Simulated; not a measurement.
# Ba2Au4F4, r2SCAN: a self-consistent calculation at fixed positions

Program: an electronic-structure code (development build), plane waves with its own PAW datasets. The cell is a known structure type with other elements put in, at an estimated volume. It was generated, and needn't be a real material.

## Input

Lengths are in Å, energies in eV and positions fractional. Keys for the starting density, mixing and convergence are left out.

```yaml
crystal:
  lattice:
    - [0.0, 5.996476, 0.0]
    - [5.996476, 0.0, 0.0]
    - [2.998238, 2.998238, -6.000117]
  atoms:
    - { symbol: Ba, position: [0.375, 0.625, 0.75] }
    - { symbol: Ba, position: [0.625, 0.375, 0.25] }
    - { symbol: Au, position: [0.0, 0.5, 0.5] }
    - { symbol: Au, position: [0.5, 0.0, 0.0] }
    - { symbol: Au, position: [0.0, 0.0, 0.5] }
    - { symbol: Au, position: [0.0, 0.0, 0.0] }
    - { symbol: F, position: [0.1303, 0.3803, 0.2394] }
    - { symbol: F, position: [0.3803, 0.1303, 0.7394] }
    - { symbol: F, position: [0.8697, 0.6197, 0.7606] }
    - { symbol: F, position: [0.6197, 0.8697, 0.2606] }
kpoints:
  mp_grid: { grid: [4, 4, 3], shift: [0.0, 0.0, 0.5] }
magnetization:
  spin_polarized: false
scf:
  occupations: { method: fermi_dirac, width: 0.1333 }
  lower_state_search: "off"
hamiltonian:
  pseudopotentials: { kind: paw }
  xc: r2scan
basis:
  ecutwfc: 500
```

## Result

- Free energy: -67822.1271 eV per cell, -6782.2127 eV per atom (its zero depends on the PAW datasets)
- Energy extrapolated to zero smearing: -67822.0241 eV per cell
- Valence electrons: 124
- k-points at the start of the run: 17
- Spin: not polarised

Electrons near each atom are the smooth valence density's integral over a sphere (radii in Å: Ba 1.40, Au 1.40, F 0.96). The spheres may overlap, only waves up to 11 Å⁻¹ are summed, and the values aren't ionic charges.

| Atom | Electrons |
|---|---|
| Ba 1 | 7.27 |
| Ba 2 | 7.27 |
| Au 3 | 17.80 |
| Au 4 | 17.80 |
| Au 5 | 17.80 |
| Au 6 | 17.80 |
| F 7 | 6.72 |
| F 8 | 6.72 |
| F 9 | 6.72 |
| F 10 | 6.72 |

Long-wave Fourier components of the smooth valence density, as its integral over the cell times exp(-iG·r), in electrons:

| h k l | d, Å | Re | Im |
|---|---|---|---|
| 0 1 0 | 5.364 | 22.5 | 0.00 |
| 0 1 1 | 5.364 | 22.5 | 0.00 |
| 1 0 0 | 5.364 | 22.5 | 0.00 |
| 1 0 1 | 5.364 | -22.5 | 0.00 |
| 1 1 0 | 3.463 | -14.6 | 0.00 |
| 1 1 2 | 3.463 | 14.6 | 0.00 |
| 1 -1 1 | 3.463 | 14.6 | 0.00 |
| 1 -1 -1 | 3.463 | -14.6 | 0.00 |
| 0 1 2 | 3.328 | 29.4 | 0.00 |
| 0 1 -1 | 3.328 | 29.4 | 0.00 |
| 1 0 2 | 3.328 | 29.4 | 0.00 |
| 1 0 -1 | 3.328 | -29.4 | 0.00 |
| 0 0 2 | 3.000 | 18.5 | 0.00 |
| 0 2 1 | 2.998 | 28.6 | 0.00 |

This state isn't known to be the ground state.
